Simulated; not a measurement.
# Ge4Nd4In2, PBE: a self-consistent calculation at fixed positions

Program: an electronic-structure code (development build), plane waves with its own PAW datasets. The cell is strained, with displaced atoms. It was generated, and needn't be a real material.

## Input

Lengths are in Å, energies in eV and positions fractional. Keys for the starting density, mixing and convergence are left out.

```yaml
crystal:
  lattice:
    - [7.38837, -0.015819, 0.170598]
    - [-0.015819, 7.39754, -0.238771]
    - [0.098429, -0.137762, 4.290771]
  atoms:
    - { symbol: Ge, position: [0.384119, 0.874486, 0.964807] }
    - { symbol: Ge, position: [0.115053, 0.394845, 0.033943] }
    - { symbol: Ge, position: [0.610743, 0.134748, 0.005315] }
    - { symbol: Ge, position: [0.855426, 0.636542, 0.005444] }
    - { symbol: Nd, position: [0.158239, 0.679895, 0.488072] }
    - { symbol: Nd, position: [0.319425, 0.174149, 0.494542] }
    - { symbol: Nd, position: [0.796159, 0.318539, 0.463044] }
    - { symbol: Nd, position: [0.683084, 0.818534, 0.473768] }
    - { symbol: In, position: [0.990184, 0.988172, 0.964529] }
    - { symbol: In, position: [0.514809, 0.497594, 0.028769] }
kpoints:
  mp_grid: { grid: [3, 3, 4], shift: [0.0, 0.5, 0.5] }
magnetization:
  spin_polarized: false
scf:
  occupations: { method: fermi_dirac }
  lower_state_search: "off"
hamiltonian:
  pseudopotentials: { kind: paw }
  xc: pbe
basis:
  ecutwfc: 420
```

## Result

- Free energy: -57699.2085 eV per cell, -5769.9208 eV per atom (its zero depends on the PAW datasets)
- Energy extrapolated to zero smearing: -57698.0515 eV per cell
- Valence electrons: 138
- k-points at the start of the run: 18
- Spin: not polarised

Electrons near each atom are the smooth valence density's integral over a sphere (radii in Å: Ge 1.40, Nd 1.40, In 1.40). The spheres may overlap, only waves up to 11 Å⁻¹ are summed, and the values aren't ionic charges.

| Atom | Electrons |
|---|---|
| Ge 1 | 13.04 |
| Ge 2 | 13.04 |
| Ge 3 | 13.17 |
| Ge 4 | 13.20 |
| Nd 5 | 11.60 |
| Nd 6 | 11.57 |
| Nd 7 | 11.62 |
| Nd 8 | 11.67 |
| In 9 | 11.51 |
| In 10 | 11.53 |

Long-wave Fourier components of the smooth valence density, as its integral over the cell times exp(-iG·r), in electrons:

| h k l | d, Å | Re | Im |
|---|---|---|---|
| 0 1 0 | 7.386 | -0.63 | 2.25 |
| 1 0 0 | 7.383 | -1.91 | 4.70 |
| 1 -1 0 | 5.227 | -10.5 | -5.68 |
| 1 1 0 | 5.216 | -11.9 | 2.47 |
| 0 0 1 | 4.281 | 27.4 | -5.03 |
| 0 1 -1 | 3.811 | 2.24 | -6.19 |
| 1 0 1 | 3.779 | 1.38 | 1.95 |
| 0 2 0 | 3.693 | -3.32 | 0.86 |
| 2 0 0 | 3.691 | -1.51 | -3.56 |
| 1 0 -1 | 3.632 | -4.50 | 2.08 |
| 0 1 1 | 3.605 | -4.59 | 8.64 |
| 1 -1 1 | 3.446 | 3.36 | 0.43 |
| 1 1 -1 | 3.330 | -1.37 | -3.15 |
| 1 -2 0 | 3.306 | -5.55 | -4.71 |

This state isn't known to be the ground state.
